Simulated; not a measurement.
# Cr2Si2O6, BLYP: a self-consistent calculation at fixed positions

Program: an electronic-structure code (development build), plane waves with its own PAW datasets. The cell is a known structure type with other elements put in, at an estimated volume. It was generated, and needn't be a real material.

## Input

Lengths are in Å, energies in eV and positions fractional. Keys for the starting density, mixing and convergence are left out.

```yaml
crystal:
  lattice:
    - [0.0, 5.59213323, 0.0]
    - [5.14602787, -2.79606611, 0.0]
    - [0.0, 0.0, -2.54698279]
  atoms:
    - { symbol: Cr, position: [0.5, 0.5, 0.0] }
    - { symbol: Cr, position: [0.0, 0.5, 0.0] }
    - { symbol: Si, position: [0.0, 0.0, 0.0] }
    - { symbol: Si, position: [0.5, 0.0, 0.5] }
    - { symbol: O, position: [0.702, 0.0, 0.0] }
    - { symbol: O, position: [0.298, 0.0, 0.0] }
    - { symbol: O, position: [0.336, 0.672, 0.5] }
    - { symbol: O, position: [0.664, 0.328, 0.5] }
    - { symbol: O, position: [0.115, 0.23, 0.5] }
    - { symbol: O, position: [0.885, 0.77, 0.5] }
kpoints:
  mp_grid: { grid: [4, 4, 7], shift: [0.0, 0.0, 0.0] }
magnetization:
  spin_polarized: false
scf:
  occupations: { method: fermi_dirac, width: 0.0312 }
  lower_state_search: "off"
hamiltonian:
  pseudopotentials: { kind: paw }
  xc: blyp
basis:
  ecutwfc: 420
```

## Result

- Free energy: -11462.7560 eV per cell, -1146.2756 eV per atom (its zero depends on the PAW datasets)
- Energy extrapolated to zero smearing: -11462.7413 eV per cell
- Valence electrons: 72
- k-points at the start of the run: 28
- Spin: not polarised

Electrons near each atom are the smooth valence density's integral over a sphere (radii in Å: Cr 1.40, Si 1.40, O 0.95). The spheres may overlap, only waves up to 11 Å⁻¹ are summed, and the values aren't ionic charges.

| Atom | Electrons |
|---|---|
| Cr 1 | 13.74 |
| Cr 2 | 13.74 |
| Si 3 | 7.93 |
| Si 4 | 8.20 |
| O 5 | 6.20 |
| O 6 | 6.20 |
| O 7 | 5.95 |
| O 8 | 5.95 |
| O 9 | 6.01 |
| O 10 | 6.01 |

Long-wave Fourier components of the smooth valence density, as its integral over the cell times exp(-iG·r), in electrons:

| h k l | d, Å | Re | Im |
|---|---|---|---|
| 0 1 0 | 5.146 | -11.9 | 0.00 |
| 1 0 0 | 4.914 | -0.67 | 0.00 |
| 1 -1 0 | 4.914 | -0.67 | 0.00 |
| 1 1 0 | 2.924 | 1.27 | 0.00 |
| 1 -2 0 | 2.924 | 1.27 | 0.00 |
| 2 -1 0 | 2.796 | -6.37 | 0.00 |
| 0 2 0 | 2.573 | 13.9 | 0.00 |
| 0 0 1 | 2.547 | 8.72 | 0.00 |
| 2 0 0 | 2.457 | 8.26 | 0.00 |
| 2 -2 0 | 2.457 | 8.26 | 0.00 |
| 0 1 1 | 2.283 | -5.44 | 0.00 |
| 0 1 -1 | 2.283 | -5.44 | 0.00 |
| 1 0 1 | 2.261 | -3.30 | 0.00 |
| 1 0 -1 | 2.261 | -3.30 | 0.00 |

This state isn't known to be the ground state.
